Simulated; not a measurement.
# Bi4Pd4, PBEsol +U with spin-orbit coupling: a self-consistent calculation at fixed positions

Program: an electronic-structure code (development build), plane waves with its own PAW datasets. The cell is a known structure type with other elements put in, at an estimated volume. It was generated, and needn't be a real material.

## Input

Lengths are in Å, energies in eV and positions fractional. Keys for the starting density, mixing and convergence are left out.

```yaml
crystal:
  lattice:
    - [4.588034, 0.0, 0.0]
    - [0.0, 4.588034, 0.0]
    - [0.0, 0.0, 7.906196]
  atoms:
    - { symbol: Bi, position: [0.0, 0.0, 0.0] }
    - { symbol: Bi, position: [0.0, 0.0, 0.5] }
    - { symbol: Pd, position: [0.0, 0.5, 0.25], spin: 1, spin_axis: [1.0, 0.0, 0.0] }
    - { symbol: Pd, position: [0.0, 0.5, 0.75], spin: 1, spin_axis: [1.0, 0.0, 0.0] }
    - { symbol: Pd, position: [0.5, 0.0, 0.25], spin: 1, spin_axis: [1.0, 0.0, 0.0] }
    - { symbol: Pd, position: [0.5, 0.0, 0.75], spin: 1, spin_axis: [1.0, 0.0, 0.0] }
    - { symbol: Bi, position: [0.5, 0.5, 0.0] }
    - { symbol: Bi, position: [0.5, 0.5, 0.5] }
kpoints:
  mp_grid: { grid: [4, 4, 3], shift: [0.0, 0.0, 0.5] }
magnetization:
  noncollinear: true
  spin_orbit: true
scf:
  occupations: { method: gaussian, width: 0.0477 }
hamiltonian:
  pseudopotentials: { kind: paw_fr }
  xc: pbesol
  hubbard:
    projectors: all-electron-ortho-atomic
    sites: [{ species: Pd, l: d, u_eff: 3.77 }]
basis:
  ecutwfc: 420
```

## Result

- Free energy: -76763.8211 eV per cell, -9595.4776 eV per atom (its zero depends on the PAW datasets)
- Energy extrapolated to zero smearing: -76763.8184 eV per cell
- Valence electrons: 132
- k-points at the start of the run: 18
- Spin: spinor wavefunctions, with every site's spin moment under 0.01 μB

Electrons near each atom are the smooth valence density's integral over a sphere (radii in Å: Bi 1.40, Pd 1.40). The spheres may overlap, only waves up to 11 Å⁻¹ are summed, and the values aren't ionic charges.

| Atom | Electrons |
|---|---|
| Bi 1 | 12.85 |
| Bi 2 | 12.85 |
| Pd 3 | 17.26 |
| Pd 4 | 17.26 |
| Pd 5 | 17.26 |
| Pd 6 | 17.26 |
| Bi 7 | 12.85 |
| Bi 8 | 12.85 |

Eigenvalues of the Hubbard occupation matrices (spin and orbital together):

- Pd 3 4d: 0.93 0.93 0.94 0.94 0.95 0.95 0.98 0.98 0.98 0.98
- Pd 4 4d: 0.93 0.93 0.94 0.94 0.95 0.95 0.98 0.98 0.98 0.98
- Pd 5 4d: 0.93 0.93 0.94 0.94 0.95 0.95 0.98 0.98 0.98 0.98
- Pd 6 4d: 0.93 0.93 0.94 0.94 0.95 0.95 0.98 0.98 0.98 0.98

Long-wave Fourier components of the smooth valence density, as its integral over the cell times exp(-iG·r), in electrons:

| h k l | d, Å | Re | Im |
|---|---|---|---|
| 0 0 2 | 3.953 | -15.6 | 0.00 |
| 1 1 0 | 3.244 | -15.5 | 0.00 |
| 1 -1 0 | 3.244 | -15.5 | 0.00 |
| 1 1 2 | 2.508 | 65.0 | 0.00 |
| 1 1 -2 | 2.508 | 65.0 | 0.00 |
| 1 -1 2 | 2.508 | 65.0 | 0.00 |
| 1 -1 -2 | 2.508 | 65.0 | 0.00 |
| 0 2 0 | 2.294 | 58.0 | 0.00 |
| 2 0 0 | 2.294 | 58.0 | 0.00 |
| 0 2 2 | 1.984 | -12.0 | 0.00 |
| 0 2 -2 | 1.984 | -12.0 | 0.00 |
| 2 0 2 | 1.984 | -12.0 | 0.00 |
| 2 0 -2 | 1.984 | -12.0 | 0.00 |
| 0 0 4 | 1.976 | 46.3 | 0.00 |

This state isn't known to be the ground state.
